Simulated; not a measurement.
# Gd3Pd3Cd3, PBE: a self-consistent calculation at fixed positions

Program: an electronic-structure code (development build), plane waves with its own PAW datasets. The cell is a slab in vacuum. It was generated, and needn't be a real material.

## Input

Lengths are in Å, energies in eV and positions fractional. Keys for the starting density, mixing and convergence are left out.

```yaml
crystal:
  lattice:
    - [7.721006, 0.0, 0.0]
    - [0.032615, 4.011895, 0.0]
    - [0.0, 0.0, 15.160348]
  atoms:
    - { symbol: Gd, position: [0.051319, 0.005013, 0.406044] }
    - { symbol: Gd, position: [0.653943, 0.006592, 0.224975] }
    - { symbol: Gd, position: [0.044877, 0.002122, 0.043778] }
    - { symbol: Pd, position: [0.248078, 0.002922, 0.220702] }
    - { symbol: Pd, position: [0.751191, 0.496716, 0.07369] }
    - { symbol: Pd, position: [0.74991, 0.522606, 0.370829] }
    - { symbol: Cd, position: [0.380959, 0.495192, 0.112348] }
    - { symbol: Cd, position: [0.003241, 0.511564, 0.224673] }
    - { symbol: Cd, position: [0.38241, 0.505851, 0.334465] }
kpoints:
  mp_grid: { grid: [3, 5, 1], shift: [0.0, 0.0, 0.0] }
magnetization:
  spin_polarized: false
scf:
  occupations: { method: fermi_dirac }
  lower_state_search: "off"
hamiltonian:
  pseudopotentials: { kind: paw }
  xc: pbe
basis:
  ecutwfc: 420
```

## Result

- Free energy: -73659.4439 eV per cell, -8184.3827 eV per atom (its zero depends on the PAW datasets)
- Energy extrapolated to zero smearing: -73658.0243 eV per cell
- Valence electrons: 168
- k-points at the start of the run: 8
- Spin: not polarised

Electrons near each atom are the smooth valence density's integral over a sphere (radii in Å: Gd 1.40, Pd 1.40, Cd 1.40). The spheres may overlap, only waves up to 11 Å⁻¹ are summed, and the values aren't ionic charges.

| Atom | Electrons |
|---|---|
| Gd 1 | 15.78 |
| Gd 2 | 15.79 |
| Gd 3 | 15.79 |
| Pd 4 | 17.32 |
| Pd 5 | 17.15 |
| Pd 6 | 17.16 |
| Cd 7 | 18.75 |
| Cd 8 | 18.80 |
| Cd 9 | 18.74 |

Long-wave Fourier components of the smooth valence density, as its integral over the cell times exp(-iG·r), in electrons:

| h k l | d, Å | Re | Im |
|---|---|---|---|
| 0 0 1 | 15.160 | 20.1 | -119 |
| 1 0 0 | 7.721 | 13.0 | -4.91 |
| 0 0 2 | 7.580 | -25.8 | -9.18 |
| 1 0 1 | 6.880 | -6.65 | -2.64 |
| 1 0 -1 | 6.880 | 7.59 | 0.74 |
| 1 0 2 | 5.409 | 8.22 | 14.4 |
| 1 0 -2 | 5.409 | 17.1 | 6.92 |
| 0 0 3 | 5.053 | 13.0 | -23.9 |
| 1 0 3 | 4.228 | 11.1 | 3.84 |
| 1 0 -3 | 4.228 | -8.31 | 11.6 |
| 0 1 0 | 4.012 | -22.8 | 1.58 |
| 0 1 1 | 3.878 | -1.61 | 16.3 |
| 0 1 -1 | 3.878 | -4.73 | -20.3 |
| 2 0 0 | 3.860 | -6.92 | 4.24 |

This state isn't known to be the ground state.
